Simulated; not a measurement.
# S4Na4Ti2, r2SCAN +U: a self-consistent calculation at fixed positions

Program: an electronic-structure code (development build), plane waves with its own PAW datasets. The cell is a known structure type with other elements put in, at an estimated volume. It was generated, and needn't be a real material.

## Input

Lengths are in Å, energies in eV and positions fractional. Keys for the starting density, mixing and convergence are left out.

```yaml
crystal:
  lattice:
    - [-0.72672909, 0.0, 6.00537872]
    - [-0.36336455, -5.33444703, 3.00268936]
    - [5.68630961, 0.0, 3.00268936]
  atoms:
    - { symbol: S, position: [0.856, 0.0, 0.326] }
    - { symbol: S, position: [0.144, 0.0, 0.674] }
    - { symbol: Na, position: [0.431, 0.584, 0.234] }
    - { symbol: Na, position: [0.985, 0.584, 0.766] }
    - { symbol: Na, position: [0.569, 0.416, 0.766] }
    - { symbol: Na, position: [0.015, 0.416, 0.234] }
    - { symbol: Ti, position: [0.13, 0.74, 0.0] }
    - { symbol: Ti, position: [0.87, 0.26, 0.0] }
    - { symbol: S, position: [0.657, 0.0, 0.146] }
    - { symbol: S, position: [0.343, 0.0, 0.854] }
kpoints:
  mp_grid: { grid: [4, 4, 3], shift: [0.0, 0.5, 0.5] }
magnetization:
  spin_polarized: false
scf:
  occupations: { method: fermi_dirac }
  lower_state_search: "off"
hamiltonian:
  pseudopotentials: { kind: paw }
  xc: r2scan
  hubbard:
    projectors: all-electron-ortho-atomic
    sites: [{ species: Ti, l: d, u_eff: 3.75 }]
basis:
  ecutwfc: 500
```

## Result

- Free energy: -14576.5527 eV per cell, -1457.6553 eV per atom (its zero depends on the PAW datasets)
- Energy extrapolated to zero smearing: -14576.5161 eV per cell
- Valence electrons: 84
- k-points at the start of the run: 16
- Spin: not polarised

Electrons near each atom are the smooth valence density's integral over a sphere (radii in Å: S 1.32, Na 1.40, Ti 1.40). The spheres may overlap, only waves up to 11 Å⁻¹ are summed, and the values aren't ionic charges.

| Atom | Electrons |
|---|---|
| S 1 | 5.74 |
| S 2 | 5.74 |
| Na 3 | 8.51 |
| Na 4 | 8.51 |
| Na 5 | 8.51 |
| Na 6 | 8.51 |
| Ti 7 | 11.34 |
| Ti 8 | 11.34 |
| S 9 | 5.75 |
| S 10 | 5.75 |

Eigenvalues of the Hubbard occupation matrices (for one spin):

- Ti 7 3d: 0.04 0.13 0.24 0.59 0.59
- Ti 8 3d: 0.04 0.13 0.24 0.59 0.59

Long-wave Fourier components of the smooth valence density, as its integral over the cell times exp(-iG·r), in electrons:

| h k l | d, Å | Re | Im |
|---|---|---|---|
| 0 0 1 | 6.006 | 25.6 | 0.00 |
| 0 1 0 | 5.334 | -10.2 | 0.00 |
| 1 0 0 | 4.993 | 15.3 | 0.00 |
| 1 1 0 | 4.993 | 15.3 | 0.00 |
| 1 0 1 | 4.624 | 11.6 | 0.00 |
| 1 1 1 | 4.624 | 11.6 | 0.00 |
| 0 1 1 | 3.988 | -2.76 | 0.00 |
| 0 1 -1 | 3.988 | -2.76 | 0.00 |
| 1 0 -1 | 3.354 | 6.01 | 0.00 |
| 1 1 -1 | 3.354 | 6.01 | 0.00 |
| 1 0 2 | 3.030 | 7.49 | 0.00 |
| 1 1 2 | 3.030 | 7.49 | 0.00 |
| 1 2 0 | 3.010 | -14.0 | 0.00 |
| 1 -1 0 | 3.010 | -14.0 | 0.00 |

This state isn't known to be the ground state.
